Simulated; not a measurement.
# In2Te4Ag2, r2SCAN: a self-consistent calculation at fixed positions

Program: an electronic-structure code (development build), plane waves with its own PAW datasets. The cell is disordered. It was generated, and needn't be a real material.

## Input

Lengths are in Å, energies in eV and positions fractional. Keys for the starting density, mixing and convergence are left out.

```yaml
crystal:
  lattice:
    - [6.491642, -0.273392, 0.027855]
    - [-0.07209, 7.533574, 0.93865]
    - [-0.924407, -0.466012, 5.910888]
  atoms:
    - { symbol: In, position: [0.094055, 0.894932, 0.891242] }
    - { symbol: In, position: [0.352067, 0.131241, 0.317252] }
    - { symbol: Te, position: [0.861487, 0.08267, 0.411888] }
    - { symbol: Te, position: [0.145041, 0.370325, 0.862006] }
    - { symbol: Te, position: [0.658284, 0.39478, 0.946948] }
    - { symbol: Te, position: [0.591052, 0.895695, 0.865506] }
    - { symbol: Ag, position: [0.912793, 0.643283, 0.38876] }
    - { symbol: Ag, position: [0.39567, 0.633672, 0.262491] }
kpoints:
  mp_grid: { grid: [3, 3, 3], shift: [0.0, 0.5, 0.0] }
magnetization:
  spin_polarized: false
scf:
  occupations: { method: fermi_dirac }
  lower_state_search: "off"
hamiltonian:
  pseudopotentials: { kind: paw }
  xc: r2scan
basis:
  ecutwfc: 500
```

## Result

- Free energy: -54407.5282 eV per cell, -6800.9410 eV per atom (its zero depends on the PAW datasets)
- Energy extrapolated to zero smearing: -54407.4285 eV per cell
- Valence electrons: 128
- k-points at the start of the run: 14
- Spin: not polarised

Electrons near each atom are the smooth valence density's integral over a sphere (radii in Å: In 1.40, Te 1.40, Ag 1.40). The spheres may overlap, only waves up to 11 Å⁻¹ are summed, and the values aren't ionic charges.

| Atom | Electrons |
|---|---|
| In 1 | 11.23 |
| In 2 | 11.22 |
| Te 3 | 13.92 |
| Te 4 | 13.90 |
| Te 5 | 13.85 |
| Te 6 | 13.91 |
| Ag 7 | 17.74 |
| Ag 8 | 17.77 |

Long-wave Fourier components of the smooth valence density, as the integral over the cell of the density times exp(-iG·r), in electrons:

| h k l | d, Å | Re | Im |
|---|---|---|---|
| 0 1 0 | 7.577 | -2.86 | 7.79 |
| 1 0 0 | 6.421 | 1.87 | 2.22 |
| 0 0 1 | 5.932 | 8.92 | -12.9 |
| 1 -1 0 | 5.010 | 3.23 | 4.94 |
| 1 1 0 | 4.795 | -0.65 | 2.59 |
| 0 1 1 | 4.762 | 3.72 | 2.23 |
| 1 0 -1 | 4.709 | -11.8 | -12.7 |
| 0 1 -1 | 4.584 | -15.3 | -12.9 |
| 1 -1 -1 | 4.119 | 3.38 | 3.78 |
| 1 0 1 | 4.074 | -18.7 | -0.81 |
| 1 1 -1 | 3.890 | 3.90 | 1.22 |
| 0 2 0 | 3.788 | 7.26 | -5.75 |
| 1 -1 1 | 3.590 | -5.33 | -1.19 |
| 1 1 1 | 3.586 | 8.53 | -19.3 |

This state isn't known to be the ground state.
